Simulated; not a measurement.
# SnPd2Tb, HSE06: a self-consistent calculation at fixed positions

Program: an electronic-structure code (development build), plane waves with its own PAW datasets. The cell is strained, with displaced atoms. It was generated, and needn't be a real material.

## Input

Lengths are in Å, energies in eV and positions fractional. Keys for the starting density, mixing and convergence are left out.

```yaml
crystal:
  lattice:
    - [0.003972, 3.475964, 3.479044]
    - [3.472486, 0.008421, 3.474596]
    - [3.469839, 3.468868, 0.011068]
  atoms:
    - { symbol: Sn, position: [0.04962, 0.958373, 0.033622] }
    - { symbol: Pd, position: [0.252451, 0.235841, 0.242514], spin: 1.0 }
    - { symbol: Pd, position: [0.738739, 0.77787, 0.782718], spin: 1.0 }
    - { symbol: Tb, position: [0.548509, 0.474288, 0.507118], spin: 6.0 }
kpoints:
  mp_grid: { grid: [5, 5, 5], shift: [0, 0, 0] }
magnetization:
  spin_polarized: true
scf:
  occupations: { method: fermi_dirac }
hamiltonian:
  pseudopotentials: { kind: paw }
  xc: hse06
basis:
  ecutwfc: 420
```

## Result

- Free energy: -29928.1273 eV per cell, -7482.0318 eV per atom (its zero depends on the PAW datasets)
- Energy extrapolated to zero smearing: -29928.0996 eV per cell
- Valence electrons: 69
- k-points at the start of the run: 63
- Spin: collinear
- Total spin moment of the cell: about 6.2 μB

Electrons near each atom are the smooth valence density's integral over a sphere (radii in Å: Sn 1.40, Pd 1.40, Tb 1.40). The spheres may overlap, only waves up to 11 Å⁻¹ are summed, and the values aren't ionic charges. The spin moments are the program's own, from other spheres that don't overlap.

| Atom | Electrons | Spin moment, μB |
|---|---|---|
| Sn 1 | 12.22 | 0.00 |
| Pd 2 | 17.33 | 0.00 |
| Pd 3 | 17.33 | 0.00 |
| Tb 4 | 16.66 | 6.04 |

Long-wave Fourier components of the smooth valence density, as its integral over the cell times exp(-iG·r), in electrons:

| h k l | d, Å | Re | Im |
|---|---|---|---|
| 1 1 1 | 4.015 | -9.86 | 0.56 |
| 1 0 0 | 4.009 | -4.82 | 1.05 |
| 0 1 0 | 4.002 | -0.21 | 0.20 |
| 0 0 1 | 3.998 | -0.43 | -1.77 |
| 1 1 0 | 3.471 | -4.19 | -1.88 |
| 0 1 1 | 3.469 | -3.19 | 5.03 |
| 1 0 1 | 3.468 | -6.02 | -7.63 |
| 2 1 1 | 2.459 | 33.2 | -9.41 |
| 1 2 1 | 2.456 | 34.3 | -2.75 |
| 1 1 2 | 2.453 | 33.2 | -8.38 |
| 1 -1 0 | 2.452 | 33.1 | -6.51 |
| 1 0 -1 | 2.451 | 34.8 | -1.06 |
| 0 1 -1 | 2.448 | 34.5 | 5.66 |
| 2 2 1 | 2.097 | 2.33 | 0.42 |

This state isn't known to be the ground state. A hybrid can settle in a wrong state on a partly filled d or f shell, so these values are doubtful.
